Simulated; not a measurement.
# Pb3Th, PBE with spin-orbit coupling: a self-consistent calculation at fixed positions

Program: an electronic-structure code (development build), plane waves with its own PAW datasets. The cell is a known structure type with other elements put in, at an estimated volume, with no exact symmetry. It was generated, and needn't be a real material.

## Input

Lengths are in Å, energies in eV and positions fractional. Keys for the starting density, mixing and convergence are left out.

```yaml
crystal:
  lattice:
    - [4.92529373, -0.06150928, -0.06638933]
    - [-0.06150928, 4.79370799, -0.03778928]
    - [-0.06638933, -0.03778928, 4.81576653]
  atoms:
    - { symbol: Pb, position: [0.977714, 0.493192, 0.471716] }
    - { symbol: Pb, position: [0.435349, 0.981443, 0.505719] }
    - { symbol: Pb, position: [0.459281, 0.493826, 0.030688] }
    - { symbol: Th, position: [0.055917, 0.035971, 0.006288] }
kpoints:
  mp_grid: { grid: [4, 4, 4], shift: [0.5, 0.0, 0.0] }
magnetization:
  noncollinear: true
  spin_orbit: true
scf:
  occupations: { method: fermi_dirac }
hamiltonian:
  pseudopotentials: { kind: paw_fr }
  xc: pbe
basis:
  ecutwfc: 420
```

## Result

- Free energy: -49142.1058 eV per cell, -12285.5264 eV per atom (its zero depends on the PAW datasets)
- Energy extrapolated to zero smearing: -49142.0573 eV per cell
- Valence electrons: 54
- k-points at the start of the run: 32
- Spin: spinor wavefunctions, with every site's spin moment under 0.01 μB

Electrons near each atom are the smooth valence density's integral over a sphere (radii in Å: Pb 1.40, Th 1.40). The spheres may overlap, only waves up to 11 Å⁻¹ are summed, and the values aren't ionic charges.

| Atom | Electrons |
|---|---|
| Pb 1 | 12.17 |
| Pb 2 | 12.21 |
| Pb 3 | 12.21 |
| Th 4 | 8.60 |

Long-wave Fourier components of the smooth valence density, as its integral over the cell times exp(-iG·r), in electrons:

| h k l | d, Å | Re | Im |
|---|---|---|---|
| 1 0 0 | 4.923 | -2.61 | -8.16 |
| 0 0 1 | 4.814 | -3.31 | -3.86 |
| 0 1 0 | 4.792 | -3.54 | -1.31 |
| 1 0 -1 | 3.490 | -3.95 | -1.32 |
| 1 -1 0 | 3.479 | -3.56 | -2.13 |
| 0 1 -1 | 3.424 | -3.57 | -5.28 |
| 1 0 1 | 3.395 | -4.31 | -2.04 |
| 1 1 0 | 3.391 | -3.72 | -5.99 |
| 0 1 1 | 3.369 | -4.04 | 1.17 |
| 1 -1 -1 | 2.830 | 23.4 | 4.19 |
| 1 1 -1 | 2.813 | 21.9 | 5.27 |
| 1 -1 1 | 2.809 | 23.7 | 3.23 |
| 1 1 1 | 2.733 | 21.4 | 4.40 |
| 2 0 0 | 2.461 | 16.6 | 7.24 |

This state isn't known to be the ground state.
